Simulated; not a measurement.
# Rb4As2O8Hf2, a composed functional: a self-consistent calculation at fixed positions

Program: an electronic-structure code (development build), plane waves with its own PAW datasets. The cell is a known structure type with other elements put in, at an estimated volume. It was generated, and needn't be a real material.

## Input

Lengths are in Å, energies in eV and positions fractional. Keys for the starting density, mixing and convergence are left out.

```yaml
crystal:
  lattice:
    - [5.882785, 0.0, 0.0]
    - [2.941392, -5.917651, 0.0]
    - [0.0, 0.0, -8.008106]
  atoms:
    - { symbol: Rb, position: [0.3959, 0.2082, 0.0] }
    - { symbol: Rb, position: [0.6041, 0.7918, 0.5] }
    - { symbol: As, position: [0.3104, 0.3792, 0.5551] }
    - { symbol: As, position: [0.6896, 0.6208, 0.0551] }
    - { symbol: O, position: [0.1679, 0.6642, 0.5228] }
    - { symbol: O, position: [0.8321, 0.3358, 0.0228] }
    - { symbol: Rb, position: [0.9422, 0.1156, 0.3465] }
    - { symbol: Rb, position: [0.0578, 0.8844, 0.8465] }
    - { symbol: O, position: [0.3682, 0.2636, 0.3581] }
    - { symbol: O, position: [0.6318, 0.7364, 0.8581] }
    - { symbol: Hf, position: [0.7935, 0.413, 0.7676] }
    - { symbol: Hf, position: [0.2065, 0.587, 0.2676] }
    - { symbol: O, position: [0.1182, 0.2922, 0.6604] }
    - { symbol: O, position: [0.8818, 0.7078, 0.1604] }
    - { symbol: O, position: [0.5896, 0.2922, 0.6604] }
    - { symbol: O, position: [0.4104, 0.7078, 0.1604] }
kpoints:
  mp_grid: { grid: [4, 3, 3], shift: [0.0, 0.0, 0.5] }
magnetization:
  spin_polarized: false
scf:
  occupations: { method: methfessel_paxton, width: 0.0576 }
  lower_state_search: "off"
hamiltonian:
  pseudopotentials: { kind: paw }
  xc: { exchange: { b88: 0.79, rpbe: 0.21 }, correlation: pbe }
basis:
  ecutwfc: 420
```

## Result

- Free energy: -58896.3909 eV per cell, -3681.0244 eV per atom (its zero depends on the PAW datasets)
- Energy extrapolated to zero smearing: -58896.3906 eV per cell
- Valence electrons: 166
- k-points at the start of the run: 14
- Spin: not polarised

Electrons near each atom are the smooth valence density's integral over a sphere (radii in Å: Rb 1.40, As 1.40, O 0.95, Hf 1.40). The spheres may overlap, only waves up to 11 Å⁻¹ are summed, and the values aren't ionic charges.

| Atom | Electrons |
|---|---|
| Rb 1 | 7.54 |
| Rb 2 | 7.54 |
| As 3 | 16.84 |
| As 4 | 16.84 |
| O 5 | 5.81 |
| O 6 | 5.81 |
| Rb 7 | 7.53 |
| Rb 8 | 7.53 |
| O 9 | 5.82 |
| O 10 | 5.82 |
| Hf 11 | 24.89 |
| Hf 12 | 24.89 |
| O 13 | 5.90 |
| O 14 | 5.90 |
| O 15 | 5.90 |
| O 16 | 5.90 |

Long-wave Fourier components of the smooth valence density, as its integral over the cell times exp(-iG·r), in electrons:

| h k l | d, Å | Re | Im |
|---|---|---|---|
| 0 1 0 | 5.918 | -56.8 | 0.00 |
| 1 0 0 | 5.268 | 1.33 | 0.00 |
| 1 1 0 | 5.268 | 1.33 | 0.00 |
| 0 1 1 | 4.759 | 29.1 | 14.7 |
| 0 1 -1 | 4.759 | -29.1 | 14.7 |
| 1 0 1 | 4.401 | -32.8 | 30.4 |
| 1 0 -1 | 4.401 | 32.8 | 30.4 |
| 1 1 1 | 4.401 | 32.8 | -30.4 |
| 1 1 -1 | 4.401 | -32.8 | -30.4 |
| 0 0 2 | 4.004 | -15.8 | -6.52 |
| 0 1 2 | 3.316 | 16.7 | 14.5 |
| 0 1 -2 | 3.316 | 16.7 | -14.5 |
| 1 2 0 | 3.276 | -0.62 | 0.00 |
| 1 -1 0 | 3.276 | -0.63 | 0.00 |

This state isn't known to be the ground state.
